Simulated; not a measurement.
# Sr3IrSn, r2SCAN: a self-consistent calculation at fixed positions

Program: an electronic-structure code (development build), plane waves with its own PAW datasets. The cell is a known structure type with other elements put in, at an estimated volume. It was generated, and needn't be a real material.

## Input

Lengths are in Å, energies in eV and positions fractional. Keys for the starting density, mixing and convergence are left out.

```yaml
crystal:
  lattice:
    - [5.226081, 0.0, 0.0]
    - [0.0, 5.226081, 0.0]
    - [0.0, 0.0, 5.226081]
  atoms:
    - { symbol: Sr, position: [0.0, 0.5, 0.5] }
    - { symbol: Sr, position: [0.5, 0.0, 0.5] }
    - { symbol: Sr, position: [0.5, 0.5, 0.0] }
    - { symbol: Ir, position: [0.5, 0.5, 0.5] }
    - { symbol: Sn, position: [0.0, 0.0, 0.0] }
kpoints:
  mp_grid: { grid: [4, 4, 4], shift: [0.5, 0.5, 0.5] }
magnetization:
  spin_polarized: false
scf:
  occupations: { method: fermi_dirac }
  lower_state_search: "off"
hamiltonian:
  pseudopotentials: { kind: paw }
  xc: r2scan
basis:
  ecutwfc: 500
```

## Result

- Free energy: -28652.5252 eV per cell, -5730.5050 eV per atom (its zero depends on the PAW datasets)
- Energy extrapolated to zero smearing: -28652.4418 eV per cell
- Valence electrons: 61
- k-points at the start of the run: 4
- Spin: not polarised

Electrons near each atom are the smooth valence density's integral over a sphere (radii in Å: Sr 1.40, Ir 1.40, Sn 1.40). The spheres may overlap, only waves up to 11 Å⁻¹ are summed, and the values aren't ionic charges.

| Atom | Electrons |
|---|---|
| Sr 1 | 8.33 |
| Sr 2 | 8.33 |
| Sr 3 | 8.33 |
| Ir 4 | 16.56 |
| Sn 5 | 12.22 |

Long-wave Fourier components of the smooth valence density, as its integral over the cell times exp(-iG·r), in electrons:

| h k l | d, Å | Re | Im |
|---|---|---|---|
| 0 0 1 | 5.226 | -10.2 | 0.00 |
| 0 1 0 | 5.226 | -10.2 | 0.00 |
| 1 0 0 | 5.226 | -10.2 | 0.00 |
| 0 1 1 | 3.695 | 16.0 | 0.00 |
| 0 1 -1 | 3.695 | 16.0 | 0.00 |
| 1 0 1 | 3.695 | 16.0 | 0.00 |
| 1 0 -1 | 3.695 | 16.0 | 0.00 |
| 1 1 0 | 3.695 | 16.0 | 0.00 |
| 1 -1 0 | 3.695 | 16.0 | 0.00 |
| 1 1 1 | 3.017 | 12.0 | 0.00 |
| 1 1 -1 | 3.017 | 12.0 | 0.00 |
| 1 -1 1 | 3.017 | 12.0 | 0.00 |
| 1 -1 -1 | 3.017 | 12.0 | 0.00 |
| 0 0 2 | 2.613 | 27.4 | 0.00 |

This state isn't known to be the ground state.
